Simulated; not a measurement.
# Ni2Au6H4, a composed functional: a self-consistent calculation at fixed positions

Program: an electronic-structure code (development build), plane waves with its own PAW datasets. The cell is a known structure type with other elements put in, then strained and with its atoms displaced. It was generated, and needn't be a real material.

## Input

Lengths are in Å, energies in eV and positions fractional. Keys for the starting density, mixing and convergence are left out.

```yaml
crystal:
  lattice:
    - [4.453016, 0.004449, -0.003643]
    - [0.0053, 5.169939, -0.037911]
    - [-0.005821, -0.050862, 6.959847]
  atoms:
    - { symbol: Ni, position: [0.260887, 0.488354, 0.575873] }
    - { symbol: Ni, position: [0.757215, 0.483792, 0.419901] }
    - { symbol: Au, position: [0.242385, 0.204468, 0.790882] }
    - { symbol: Au, position: [0.260832, 0.806959, 0.797217] }
    - { symbol: Au, position: [0.73323, 0.780729, 0.226342] }
    - { symbol: Au, position: [0.759293, 0.217569, 0.208819] }
    - { symbol: Au, position: [0.007888, 0.993174, 0.002316] }
    - { symbol: Au, position: [0.498355, 0.980181, 0.998006] }
    - { symbol: H, position: [0.260933, 0.013204, 0.382918] }
    - { symbol: H, position: [0.770578, 0.987459, 0.616019] }
    - { symbol: H, position: [0.234937, 0.506645, 0.118656] }
    - { symbol: H, position: [0.763788, 0.515547, 0.870763] }
kpoints:
  mp_grid: { grid: [4, 4, 3], shift: [0.5, 0.5, 0.0] }
magnetization:
  spin_polarized: false
scf:
  occupations: { method: gaussian, width: 0.0774 }
  lower_state_search: "off"
hamiltonian:
  pseudopotentials: { kind: paw }
  xc:
    exchange: { pbe: { weight: 1.0, kappa: 1.058, mu: 0.1167 } }
    correlation: lda
basis:
  ecutwfc: 420
```

## Result

- Free energy: -90120.5690 eV per cell, -7510.0474 eV per atom (its zero depends on the PAW datasets)
- Energy extrapolated to zero smearing: -90120.5533 eV per cell
- Valence electrons: 154
- k-points at the start of the run: 24
- Spin: not polarised

Electrons near each atom are the smooth valence density's integral over a sphere (radii in Å: Ni 1.38, Au 1.40, H 0.66). The spheres may overlap, only waves up to 11 Å⁻¹ are summed, and the values aren't ionic charges.

| Atom | Electrons |
|---|---|
| Ni 1 | 18.04 |
| Ni 2 | 18.75 |
| Au 3 | 19.66 |
| Au 4 | 20.40 |
| Au 5 | 19.09 |
| Au 6 | 19.31 |
| Au 7 | 20.57 |
| Au 8 | 20.79 |
| H 9 | 0.49 |
| H 10 | 0.50 |
| H 11 | 0.49 |
| H 12 | 0.49 |

Long-wave Fourier components of the smooth valence density, as its integral over the cell times exp(-iG·r), in electrons:

| h k l | d, Å | Re | Im |
|---|---|---|---|
| 0 0 1 | 6.959 | 20.7 | -0.97 |
| 0 1 0 | 5.170 | 15.7 | -0.40 |
| 1 0 0 | 4.453 | -1.18 | -0.90 |
| 0 1 -1 | 4.179 | 56.8 | 0.26 |
| 0 1 1 | 4.121 | 57.4 | 7.25 |
| 1 0 -1 | 3.754 | -64.8 | -1.99 |
| 1 0 1 | 3.748 | 65.2 | -3.33 |
| 0 0 2 | 3.480 | -3.77 | 3.82 |
| 1 1 0 | 3.377 | 0.07 | -8.29 |
| 1 -1 0 | 3.370 | 0.11 | 0.63 |
| 1 1 -1 | 3.051 | 2.66 | -2.83 |
| 1 -1 1 | 3.043 | -2.11 | 1.50 |
| 1 1 1 | 3.026 | -0.70 | -4.52 |
| 1 -1 -1 | 3.024 | -1.37 | -2.15 |

This state isn't known to be the ground state.
